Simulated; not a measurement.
# Tm6V2, PBE +U: a self-consistent calculation at fixed positions

Program: an electronic-structure code (development build), plane waves with its own PAW datasets. The cell is a known structure type with other elements put in, at an estimated volume. It was generated, and needn't be a real material.

## Input

Lengths are in Å, energies in eV and positions fractional. Keys for the starting density, mixing and convergence are left out.

```yaml
crystal:
  lattice:
    - [5.03434818, 0.0, 5.03434818]
    - [0.0, 5.03434818, 0.0]
    - [5.03434818, 0.0, -5.03434818]
  atoms:
    - { symbol: Tm, position: [0.25, 0.5, 0.75], spin: 2.0 }
    - { symbol: Tm, position: [0.75, 0.5, 0.25], spin: -2.0 }
    - { symbol: Tm, position: [0.0, 0.0, 0.5], spin: 2.0 }
    - { symbol: Tm, position: [0.5, 0.0, 0.0], spin: -2.0 }
    - { symbol: Tm, position: [0.25, 0.5, 0.25], spin: 2.0 }
    - { symbol: Tm, position: [0.75, 0.5, 0.75], spin: -2.0 }
    - { symbol: V, position: [0.0, 0.0, 0.0], spin: 2.0 }
    - { symbol: V, position: [0.5, 0.0, 0.5], spin: -2.0 }
kpoints:
  mp_grid: { grid: [3, 4, 3], shift: [0.0, 0.5, 0.0] }
magnetization:
  spin_polarized: true
scf:
  occupations: { method: fermi_dirac }
hamiltonian:
  pseudopotentials: { kind: paw }
  xc: pbe
  hubbard: { projectors: atomic, sites: [{ species: V, l: d, u_eff: 3.12 }] }
basis:
  ecutwfc: 420
```

## Result

- Free energy: -83288.7095 eV per cell, -10411.0887 eV per atom (its zero depends on the PAW datasets)
- Energy extrapolated to zero smearing: -83287.9963 eV per cell
- Valence electrons: 164
- k-points at the start of the run: 18 (the crystal's symmetry wasn't imposed)
- Spin: collinear
- Total spin moment of the cell: about 0.0 μB

Electrons near each atom are the smooth valence density's integral over a sphere (radii in Å: Tm 1.40, V 1.40). The spheres may overlap, only waves up to 11 Å⁻¹ are summed, and the values aren't ionic charges. The spin moments are the program's own, from other spheres that don't overlap.

| Atom | Electrons | Spin moment, μB |
|---|---|---|
| Tm 1 | 20.81 | 1.28 |
| Tm 2 | 20.81 | -1.28 |
| Tm 3 | 20.81 | 1.28 |
| Tm 4 | 20.81 | -1.28 |
| Tm 5 | 20.81 | 1.28 |
| Tm 6 | 20.81 | -1.28 |
| V 7 | 11.68 | 3.46 |
| V 8 | 11.68 | -3.46 |

Long-wave Fourier components of the smooth valence density, as its integral over the cell times exp(-iG·r), in electrons:

| h k l | d, Å | Re | Im |
|---|---|---|---|
| 0 1 0 | 5.034 | -17.4 | 0.00 |
| 1 0 1 | 5.034 | -17.4 | 0.00 |
| 1 0 -1 | 5.034 | -17.4 | 0.00 |
| 0 0 2 | 3.560 | -15.7 | 0.00 |
| 1 1 1 | 3.560 | -15.6 | 0.00 |
| 1 1 -1 | 3.560 | -15.6 | 0.00 |
| 1 -1 1 | 3.560 | -15.6 | 0.00 |
| 1 -1 -1 | 3.560 | -15.6 | 0.00 |
| 2 0 0 | 3.560 | -15.7 | 0.00 |
| 0 1 2 | 2.907 | 109 | 0.00 |
| 0 1 -2 | 2.907 | 109 | 0.00 |
| 2 1 0 | 2.907 | 109 | 0.00 |
| 2 -1 0 | 2.907 | 109 | 0.00 |
| 0 2 0 | 2.517 | 99.8 | 0.00 |

This state isn't known to be the ground state. An open f shell has many self-consistent states, and a run often ends in a higher one.
